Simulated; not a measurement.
# Nb6C5, PBE: a self-consistent calculation at fixed positions

Program: an electronic-structure code (development build), plane waves with its own PAW datasets. The cell is strained, with displaced atoms. It was generated, and needn't be a real material.

## Input

Lengths are in Å, energies in eV and positions fractional. Keys for the starting density, mixing and convergence are left out.

```yaml
crystal:
  lattice:
    - [5.570216, 0.031711, 0.256575]
    - [2.757644, -4.722044, 0.305289]
    - [1.614727, 0.203255, -5.213951]
  atoms:
    - { symbol: Nb, position: [0.897725, 0.652411, 0.23966] }
    - { symbol: Nb, position: [0.422112, 0.642848, 0.766201] }
    - { symbol: Nb, position: [0.102, 0.359285, 0.736576] }
    - { symbol: Nb, position: [0.594657, 0.280336, 0.26916] }
    - { symbol: C, position: [0.176874, 0.654558, 0.506788] }
    - { symbol: C, position: [0.806245, 0.346269, 0.532218] }
    - { symbol: C, position: [0.322329, 0.300937, 0.036955] }
    - { symbol: C, position: [0.656902, 0.674327, 0.001848] }
    - { symbol: Nb, position: [0.297771, 0.932882, 0.255995] }
    - { symbol: Nb, position: [0.750916, 0.035972, 0.727687] }
    - { symbol: C, position: [0.559903, 0.99625, 0.466878] }
kpoints:
  mp_grid: { grid: [4, 4, 4], shift: [0.0, 0.5, 0.5] }
magnetization:
  spin_polarized: false
scf:
  occupations: { method: fermi_dirac }
  lower_state_search: "off"
hamiltonian:
  pseudopotentials: { kind: paw }
  xc: pbe
basis:
  ecutwfc: 420
```

## Result

- Free energy: -28570.8977 eV per cell, -2597.3543 eV per atom (its zero depends on the PAW datasets)
- Energy extrapolated to zero smearing: -28570.8210 eV per cell
- Valence electrons: 98
- k-points at the start of the run: 32
- Spin: not polarised

Electrons near each atom are the smooth valence density's integral over a sphere (radii in Å: Nb 1.40, C 1.06). The spheres may overlap, only waves up to 11 Å⁻¹ are summed, and the values aren't ionic charges.

| Atom | Electrons |
|---|---|
| Nb 1 | 11.77 |
| Nb 2 | 11.67 |
| Nb 3 | 11.59 |
| Nb 4 | 11.87 |
| C 5 | 3.95 |
| C 6 | 4.02 |
| C 7 | 3.88 |
| C 8 | 4.07 |
| Nb 9 | 11.67 |
| Nb 10 | 11.70 |
| C 11 | 4.24 |

Long-wave Fourier components of the smooth valence density, as its integral over the cell times exp(-iG·r), in electrons:

| h k l | d, Å | Re | Im |
|---|---|---|---|
| 0 0 1 | 5.272 | -5.52 | -0.80 |
| 0 1 0 | 4.728 | -4.28 | 0.18 |
| 1 1 0 | 4.706 | -2.95 | 4.29 |
| 1 0 0 | 4.668 | -7.56 | 2.47 |
| 1 0 1 | 4.042 | -0.87 | 0.91 |
| 1 1 1 | 3.880 | -5.57 | 0.70 |
| 0 1 -1 | 3.658 | -7.04 | 6.97 |
| 0 1 1 | 3.396 | 0.31 | -1.74 |
| 1 1 -1 | 3.230 | -2.12 | -6.52 |
| 1 0 -1 | 3.123 | -3.32 | -4.81 |
| 1 2 0 | 2.733 | 9.90 | 2.17 |
| 1 -1 0 | 2.711 | -8.59 | 2.30 |
| 2 1 0 | 2.698 | -24.7 | 1.11 |
| 2 1 1 | 2.692 | -5.80 | 1.25 |

This state isn't known to be the ground state.
